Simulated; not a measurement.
# V2Te2, PBE: a self-consistent calculation at fixed positions

Program: an electronic-structure code (development build), plane waves with its own PAW datasets. The cell is a known structure type with other elements put in, at an estimated volume. It was generated, and needn't be a real material.

## Input

Lengths are in Å, energies in eV and positions fractional. Keys for the starting density, mixing and convergence are left out.

```yaml
crystal:
  lattice:
    - [5.76939492, 2.88469746, 2.88469746]
    - [2.88469746, 5.76939492, 2.88469746]
    - [2.88469746, 2.88469746, 5.76939492]
  atoms:
    - { symbol: V, position: [0.0, 0.0, 0.0], spin: 2.0 }
    - { symbol: V, position: [0.5, 0.5, 0.5], spin: -2.0 }
    - { symbol: Te, position: [0.25, 0.25, 0.25] }
    - { symbol: Te, position: [0.75, 0.75, 0.75] }
kpoints:
  mp_grid: { grid: [5, 5, 5], shift: [0.5, 0.5, 0.5] }
magnetization:
  spin_polarized: true
scf:
  occupations: { method: fermi_dirac, width: 0.03 }
hamiltonian:
  pseudopotentials: { kind: paw }
  xc: pbe
basis:
  ecutwfc: 420
```

## Result

- Free energy: -19784.7929 eV per cell, -4946.1982 eV per atom (its zero depends on the PAW datasets)
- Energy extrapolated to zero smearing: -19784.7928 eV per cell
- Valence electrons: 58
- k-points at the start of the run: 19
- Spin: collinear
- Total spin moment of the cell: about 0.0 μB

Electrons near each atom are the smooth valence density's integral over a sphere (radii in Å: V 1.40, Te 1.40). The spheres may overlap, only waves up to 11 Å⁻¹ are summed, and the values aren't ionic charges. The spin moments are the program's own, from other spheres that don't overlap.

| Atom | Electrons | Spin moment, μB |
|---|---|---|
| V 1 | 11.85 | 2.64 |
| V 2 | 11.85 | -2.64 |
| Te 3 | 14.24 | 0.00 |
| Te 4 | 14.24 | 0.00 |

Long-wave Fourier components of the smooth valence density, as the integral over the cell of the density times exp(-iG·r), in electrons:

| h k l | d, Å | Re | Im |
|---|---|---|---|
| 0 1 1 | 3.331 | -2.62 | 0.00 |
| 1 0 1 | 3.331 | -2.62 | 0.00 |
| 1 1 0 | 3.331 | -2.62 | 0.00 |
| 2 2 2 | 3.331 | -2.55 | 0.00 |
| 1 2 1 | 2.885 | 34.3 | 0.00 |
| 2 1 1 | 2.885 | 34.3 | 0.00 |
| 1 1 2 | 2.885 | 34.3 | 0.00 |
| 0 1 -1 | 2.040 | 24.1 | 0.00 |
| 1 0 -1 | 2.040 | 24.1 | 0.00 |
| 1 -1 0 | 2.040 | 24.1 | 0.00 |
| 2 3 3 | 2.040 | 24.2 | 0.00 |
| 3 2 3 | 2.040 | 24.2 | 0.00 |
| 3 3 2 | 2.040 | 24.2 | 0.00 |
| 0 0 2 | 1.740 | -0.04 | 0.00 |

This state isn't known to be the ground state.
